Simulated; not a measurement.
# O6RbNb2, PBE: a self-consistent calculation at fixed positions

Program: an electronic-structure code (development build), plane waves with its own PAW datasets. The cell is a known structure type with other elements put in, at an estimated volume. It was generated, and needn't be a real material.

## Input

Lengths are in Å, energies in eV and positions fractional. Keys for the starting density, mixing and convergence are left out.

```yaml
crystal:
  lattice:
    - [0.0, 3.940648, 0.0]
    - [5.164417, -1.970324, 0.0]
    - [2.698685, 0.0, -6.833504]
  atoms:
    - { symbol: O, position: [0.995, 0.94, 0.716] }
    - { symbol: O, position: [0.055, 0.06, 0.284] }
    - { symbol: O, position: [0.703, 0.384, 0.432] }
    - { symbol: O, position: [0.319, 0.616, 0.568] }
    - { symbol: O, position: [0.703, 0.304, 0.891] }
    - { symbol: O, position: [0.399, 0.696, 0.109] }
    - { symbol: Rb, position: [0.0, 0.0, 0.0] }
    - { symbol: Nb, position: [0.826, 0.618, 0.653] }
    - { symbol: Nb, position: [0.208, 0.382, 0.347] }
kpoints:
  mp_grid: { grid: [5, 4, 3], shift: [0.0, 0.5, 0.5] }
magnetization:
  spin_polarized: false
scf:
  occupations: { method: methfessel_paxton, width: 0.0592 }
  lower_state_search: "off"
hamiltonian:
  pseudopotentials: { kind: paw }
  xc: pbe
basis:
  ecutwfc: 420
```

## Result

- Free energy: -15778.8022 eV per cell, -1753.2002 eV per atom (its zero depends on the PAW datasets)
- Energy extrapolated to zero smearing: -15778.8026 eV per cell
- Valence electrons: 71
- k-points at the start of the run: 30
- Spin: not polarised

Electrons near each atom are the smooth valence density's integral over a sphere (radii in Å: O 0.95, Rb 1.40, Nb 1.40). The spheres may overlap, only waves up to 11 Å⁻¹ are summed, and the values aren't ionic charges.

| Atom | Electrons |
|---|---|
| O 1 | 5.61 |
| O 2 | 5.61 |
| O 3 | 5.70 |
| O 4 | 5.70 |
| O 5 | 5.60 |
| O 6 | 5.60 |
| Rb 7 | 7.77 |
| Nb 8 | 11.70 |
| Nb 9 | 11.70 |

Long-wave Fourier components of the smooth valence density, as its integral over the cell times exp(-iG·r), in electrons:

| h k l | d, Å | Re | Im |
|---|---|---|---|
| 0 0 1 | 6.833 | -8.95 | 0.00 |
| 0 1 1 | 4.858 | 5.97 | 0.00 |
| 0 1 0 | 4.803 | -9.15 | 0.00 |
| 1 0 0 | 3.646 | 11.4 | -0.11 |
| 1 -1 0 | 3.646 | 11.4 | -0.11 |
| 0 1 2 | 3.445 | 20.1 | 0.00 |
| 1 0 1 | 3.421 | -15.2 | 4.59 |
| 1 -1 -1 | 3.421 | -15.2 | 4.59 |
| 0 0 2 | 3.417 | -0.86 | 0.00 |
| 0 1 -1 | 3.388 | 21.8 | 0.00 |
| 1 0 -1 | 3.045 | 11.6 | -1.00 |
| 1 -1 1 | 3.045 | 11.6 | -1.00 |
| 1 0 2 | 2.687 | -9.31 | 3.00 |
| 1 -1 -2 | 2.687 | -9.31 | 3.00 |

This state isn't known to be the ground state.
